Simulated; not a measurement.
# Sc2Cd6, r2SCAN: a self-consistent calculation at fixed positions

Program: an electronic-structure code (development build), plane waves with its own PAW datasets. The cell is strained, with displaced atoms. It was generated, and needn't be a real material.

## Input

Lengths are in Å, energies in eV and positions fractional. Keys for the starting density, mixing and convergence are left out.

```yaml
crystal:
  lattice:
    - [3.159631, 5.509241, -0.005756]
    - [-3.307591, 5.594665, 0.026822]
    - [-0.024976, 0.009324, 4.974456]
  atoms:
    - { symbol: Sc, position: [0.337249, 0.340939, 0.263082] }
    - { symbol: Sc, position: [0.669867, 0.661656, 0.739783] }
    - { symbol: Cd, position: [0.849055, 0.805532, 0.203113] }
    - { symbol: Cd, position: [0.148604, 0.672379, 0.737884] }
    - { symbol: Cd, position: [0.335384, 0.82058, 0.287043] }
    - { symbol: Cd, position: [0.133057, 0.18415, 0.685043] }
    - { symbol: Cd, position: [0.825429, 0.353832, 0.22439] }
    - { symbol: Cd, position: [0.62118, 0.181597, 0.752278] }
kpoints:
  mp_grid: { grid: [3, 3, 4], shift: [0.5, 0.0, 0.0] }
magnetization:
  spin_polarized: false
scf:
  occupations: { method: fermi_dirac }
  lower_state_search: "off"
hamiltonian:
  pseudopotentials: { kind: paw }
  xc: r2scan
basis:
  ecutwfc: 500
```

## Result

- Free energy: -53891.6013 eV per cell, -6736.4502 eV per atom (its zero depends on the PAW datasets)
- Energy extrapolated to zero smearing: -53891.5176 eV per cell
- Valence electrons: 142
- k-points at the start of the run: 19
- Spin: not polarised

Electrons near each atom are the smooth valence density's integral over a sphere (radii in Å: Sc 1.40, Cd 1.40). The spheres may overlap, only waves up to 11 Å⁻¹ are summed, and the values aren't ionic charges.

| Atom | Electrons |
|---|---|
| Sc 1 | 9.39 |
| Sc 2 | 9.39 |
| Cd 3 | 18.80 |
| Cd 4 | 18.81 |
| Cd 5 | 18.79 |
| Cd 6 | 18.80 |
| Cd 7 | 18.81 |
| Cd 8 | 18.78 |

Long-wave Fourier components of the smooth valence density, as its integral over the cell times exp(-iG·r), in electrons:

| h k l | d, Å | Re | Im |
|---|---|---|---|
| 0 1 0 | 5.652 | -0.66 | 1.96 |
| 1 1 0 | 5.551 | 5.17 | 0.76 |
| 1 0 0 | 5.524 | 9.73 | -0.01 |
| 0 0 1 | 4.974 | -5.36 | -0.02 |
| 0 1 1 | 3.754 | 13.4 | 6.25 |
| 0 1 -1 | 3.715 | -18.7 | 0.76 |
| 1 1 1 | 3.711 | -17.1 | 7.76 |
| 1 0 -1 | 3.709 | -10.8 | 14.6 |
| 1 1 -1 | 3.698 | 15.4 | 10.0 |
| 1 0 1 | 3.684 | 13.0 | 14.3 |
| 1 2 0 | 3.249 | -14.7 | 1.89 |
| 1 -1 0 | 3.233 | -14.9 | -8.10 |
| 2 1 0 | 3.175 | -13.0 | -9.64 |
| 0 2 0 | 2.826 | -50.8 | 0.87 |

This state isn't known to be the ground state.
